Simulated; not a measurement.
# Te8Ru4, a composed functional +U: a self-consistent calculation at fixed positions

Program: an electronic-structure code (development build), plane waves with its own PAW datasets. The cell matches entry 1539209 of the Crystallography Open Database, at 1.022 times its volume per atom.

## Input

Lengths are in Å, energies in eV and positions fractional. Keys for the starting density, mixing and convergence are left out.

```yaml
crystal:
  lattice:
    - [6.40604894, 0.0, 0.0]
    - [0.0, 6.40604894, 0.0]
    - [0.0, 0.0, 6.40604894]
  atoms:
    - { symbol: Te, position: [0.38, 0.38, 0.38] }
    - { symbol: Te, position: [0.12, 0.62, 0.88] }
    - { symbol: Te, position: [0.88, 0.12, 0.62] }
    - { symbol: Te, position: [0.62, 0.88, 0.12] }
    - { symbol: Te, position: [0.62, 0.62, 0.62] }
    - { symbol: Te, position: [0.88, 0.38, 0.12] }
    - { symbol: Te, position: [0.12, 0.88, 0.38] }
    - { symbol: Te, position: [0.38, 0.12, 0.88] }
    - { symbol: Ru, position: [0.0, 0.0, 0.0], spin: 2.0 }
    - { symbol: Ru, position: [0.5, 0.0, 0.5], spin: 2.0 }
    - { symbol: Ru, position: [0.5, 0.5, 0.0], spin: 2.0 }
    - { symbol: Ru, position: [0.0, 0.5, 0.5], spin: 2.0 }
kpoints:
  mp_grid: { grid: [3, 3, 3], shift: [0.5, 0.5, 0.5] }
magnetization:
  spin_polarized: true
scf:
  occupations: { method: fermi_dirac, width: 0.0415 }
  lower_state_search: "off"
hamiltonian:
  pseudopotentials: { kind: paw }
  xc:
    exchange: { pbe: { weight: 1.0, kappa: 0.91, mu: 0.1836 } }
    correlation: { lda: 1.0 }
  hubbard:
    projectors: all-electron-ortho-atomic
    sites: [{ species: Ru, l: d, u_eff: 2.1 }]
basis:
  ecutwfc: 420
```

## Result

- Free energy: -79674.5897 eV per cell, -6639.5491 eV per atom (its zero depends on the PAW datasets)
- Energy extrapolated to zero smearing: -79674.5897 eV per cell
- Valence electrons: 192
- k-points at the start of the run: 4
- Spin: collinear, with every site's spin moment under 0.01 μB

Electrons near each atom are the smooth valence density's integral over a sphere (radii in Å: Te 1.40, Ru 1.40). The spheres may overlap, only waves up to 11 Å⁻¹ are summed, and the values aren't ionic charges.

| Atom | Electrons |
|---|---|
| Te 1 | 14.30 |
| Te 2 | 14.30 |
| Te 3 | 14.30 |
| Te 4 | 14.30 |
| Te 5 | 14.30 |
| Te 6 | 14.30 |
| Te 7 | 14.30 |
| Te 8 | 14.30 |
| Ru 9 | 15.36 |
| Ru 10 | 15.36 |
| Ru 11 | 15.36 |
| Ru 12 | 15.36 |

Long-wave Fourier components of the smooth valence density, as its integral over the cell times exp(-iG·r), in electrons:

| h k l | d, Å | Re | Im |
|---|---|---|---|
| 1 1 1 | 3.699 | 11.9 | 0.00 |
| 1 1 -1 | 3.699 | 11.9 | 0.00 |
| 1 -1 1 | 3.699 | 11.9 | 0.00 |
| 1 -1 -1 | 3.699 | 11.9 | 0.00 |
| 0 0 2 | 3.203 | 46.4 | 0.00 |
| 0 2 0 | 3.203 | 46.4 | 0.00 |
| 2 0 0 | 3.203 | 46.4 | 0.00 |
| 0 2 1 | 2.865 | 49.2 | 0.00 |
| 0 2 -1 | 2.865 | -49.2 | 0.00 |
| 1 0 2 | 2.865 | 49.2 | 0.00 |
| 1 0 -2 | 2.865 | -49.2 | 0.00 |
| 2 1 0 | 2.865 | 49.2 | 0.00 |
| 2 -1 0 | 2.865 | -49.2 | 0.00 |
| 1 1 2 | 2.615 | -32.9 | 0.00 |

This state isn't known to be the ground state.
